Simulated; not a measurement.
# Sb2Na2Ti2O, r2SCAN: a self-consistent calculation at fixed positions

Program: an electronic-structure code (development build), plane waves with its own PAW datasets. The cell is strained, with displaced atoms. It was generated, and needn't be a real material.

## Input

Lengths are in Å, energies in eV and positions fractional. Keys for the starting density, mixing and convergence are left out.

```yaml
crystal:
  lattice:
    - [0.060469, 4.226811, -0.026565]
    - [4.067309, 0.060469, -0.014627]
    - [2.093051, 2.196603, -8.166225]
  atoms:
    - { symbol: Sb, position: [0.128219, 0.105605, 0.740935], spin: 0.0 }
    - { symbol: Sb, position: [0.862779, 0.918635, 0.225844], spin: 0.0 }
    - { symbol: Na, position: [0.329732, 0.300612, 0.353769], spin: 0.0 }
    - { symbol: Na, position: [0.631946, 0.691677, 0.621579], spin: 0.0 }
    - { symbol: Ti, position: [0.500502, 0.014224, 0.984821], spin: 1.0 }
    - { symbol: Ti, position: [0.992617, 0.518533, 0.982186], spin: 1.0 }
    - { symbol: O, position: [0.44447, 0.458974, 0.031801], spin: 0.0 }
kpoints:
  mp_grid: { grid: [5, 5, 3], shift: [0.0, 0.5, 0.5] }
magnetization:
  spin_polarized: true
scf:
  occupations: { method: fermi_dirac }
hamiltonian:
  pseudopotentials: { kind: paw }
  xc: r2scan
basis:
  ecutwfc: 500
```

## Result

- Free energy: -21558.2000 eV per cell, -3079.7429 eV per atom (its zero depends on the PAW datasets)
- Energy extrapolated to zero smearing: -21558.1564 eV per cell
- Valence electrons: 78
- k-points at the start of the run: 38
- Spin: collinear
- Total spin moment of the cell: about 1.4 μB

Electrons near each atom are the smooth valence density's integral over a sphere (radii in Å: Sb 1.40, Na 1.40, Ti 1.40, O 0.95). The spheres may overlap, only waves up to 11 Å⁻¹ are summed, and the values aren't ionic charges. The spin moments are the program's own, from other spheres that don't overlap.

| Atom | Electrons | Spin moment, μB |
|---|---|---|
| Sb 1 | 13.34 | -0.04 |
| Sb 2 | 13.34 | -0.03 |
| Na 3 | 8.32 | 0.00 |
| Na 4 | 8.33 | 0.00 |
| Ti 5 | 11.09 | 0.45 |
| Ti 6 | 11.00 | 0.41 |
| O 7 | 5.74 | -0.01 |

Long-wave Fourier components of the smooth valence density, as its integral over the cell times exp(-iG·r), in electrons:

| h k l | d, Å | Re | Im |
|---|---|---|---|
| 0 0 1 | 8.145 | 17.7 | 0.35 |
| 1 0 1 | 4.103 | 8.76 | 1.49 |
| 1 0 0 | 4.077 | 1.55 | -1.94 |
| 0 0 2 | 4.072 | -1.23 | -3.19 |
| 0 1 1 | 3.951 | 0.90 | -0.53 |
| 0 1 0 | 3.938 | 8.30 | -2.56 |
| 1 0 2 | 3.355 | -4.56 | 1.47 |
| 1 0 -1 | 3.314 | -3.92 | -0.59 |
| 0 1 2 | 3.265 | -6.15 | 1.06 |
| 0 1 -1 | 3.244 | -1.01 | -0.68 |
| 1 1 1 | 2.973 | 20.1 | 5.37 |
| 1 -1 0 | 2.888 | 19.6 | 1.61 |
| 1 1 2 | 2.806 | -19.7 | -3.83 |
| 1 1 0 | 2.781 | -14.9 | 2.40 |

This state isn't known to be the ground state.
